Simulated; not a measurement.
# C2B3Li4, PBE: a self-consistent calculation at fixed positions

Program: an electronic-structure code (development build), plane waves with its own PAW datasets. The cell is a crystal's, with a point defect. It was generated, and needn't be a real material.

## Input

Lengths are in Å, energies in eV and positions fractional. Keys for the starting density, mixing and convergence are left out.

```yaml
crystal:
  lattice:
    - [4.248007, 0.01954, -0.088356]
    - [0.01954, 4.150995, 0.047171]
    - [-0.151687, 0.080982, 7.126458]
  atoms:
    - { symbol: C, position: [0.994318, 0.474804, 0.223626] }
    - { symbol: C, position: [0.516711, 0.976423, 0.792042] }
    - { symbol: B, position: [0.211534, 0.538667, 0.051887] }
    - { symbol: B, position: [0.76765, 0.497046, 0.04874] }
    - { symbol: B, position: [0.496456, 0.24434, 0.956283] }
    - { symbol: Li, position: [0.013054, 0.951583, 0.503406] }
    - { symbol: Li, position: [0.520625, 0.492807, 0.501581] }
    - { symbol: Li, position: [0.470693, 0.006016, 0.223555] }
    - { symbol: Li, position: [0.008983, 0.483883, 0.803518] }
kpoints:
  mp_grid: { grid: [4, 4, 3], shift: [0.0, 0.5, 0.0] }
magnetization:
  spin_polarized: false
scf:
  occupations: { method: fermi_dirac }
  lower_state_search: "off"
hamiltonian:
  pseudopotentials: { kind: paw }
  xc: pbe
basis:
  ecutwfc: 420
```

## Result

- Free energy: -1781.3314 eV per cell, -197.9257 eV per atom (its zero depends on the PAW datasets)
- Energy extrapolated to zero smearing: -1781.2713 eV per cell
- Valence electrons: 29
- k-points at the start of the run: 24
- Spin: not polarised

Electrons near each atom are the smooth valence density's integral over a sphere (radii in Å: C 1.06, B 1.15, Li 1.40). The spheres may overlap, only waves up to 11 Å⁻¹ are summed, and the values aren't ionic charges.

| Atom | Electrons |
|---|---|
| C 1 | 3.82 |
| C 2 | 3.36 |
| B 3 | 3.00 |
| B 4 | 3.17 |
| B 5 | 3.10 |
| Li 6 | 2.42 |
| Li 7 | 2.39 |
| Li 8 | 2.64 |
| Li 9 | 3.04 |

Long-wave Fourier components of the smooth valence density, as its integral over the cell times exp(-iG·r), in electrons:

| h k l | d, Å | Re | Im |
|---|---|---|---|
| 0 0 1 | 7.120 | 5.22 | -0.93 |
| 1 0 0 | 4.245 | -1.12 | 0.00 |
| 0 1 0 | 4.150 | -3.97 | -1.39 |
| 1 0 -1 | 3.716 | -0.58 | 2.30 |
| 0 1 1 | 3.622 | -3.39 | 0.71 |
| 1 0 1 | 3.580 | -1.42 | -2.34 |
| 0 0 2 | 3.560 | -0.34 | -0.06 |
| 0 1 -1 | 3.550 | -2.94 | -4.49 |
| 1 1 0 | 2.982 | -4.86 | 0.68 |
| 1 -1 0 | 2.953 | -5.44 | -1.70 |
| 1 0 -2 | 2.786 | -0.45 | 0.97 |
| 1 -1 -1 | 2.773 | -5.17 | -0.64 |
| 1 1 -1 | 2.764 | -4.51 | 0.62 |
| 1 1 1 | 2.738 | -6.03 | 0.95 |

This state isn't known to be the ground state.
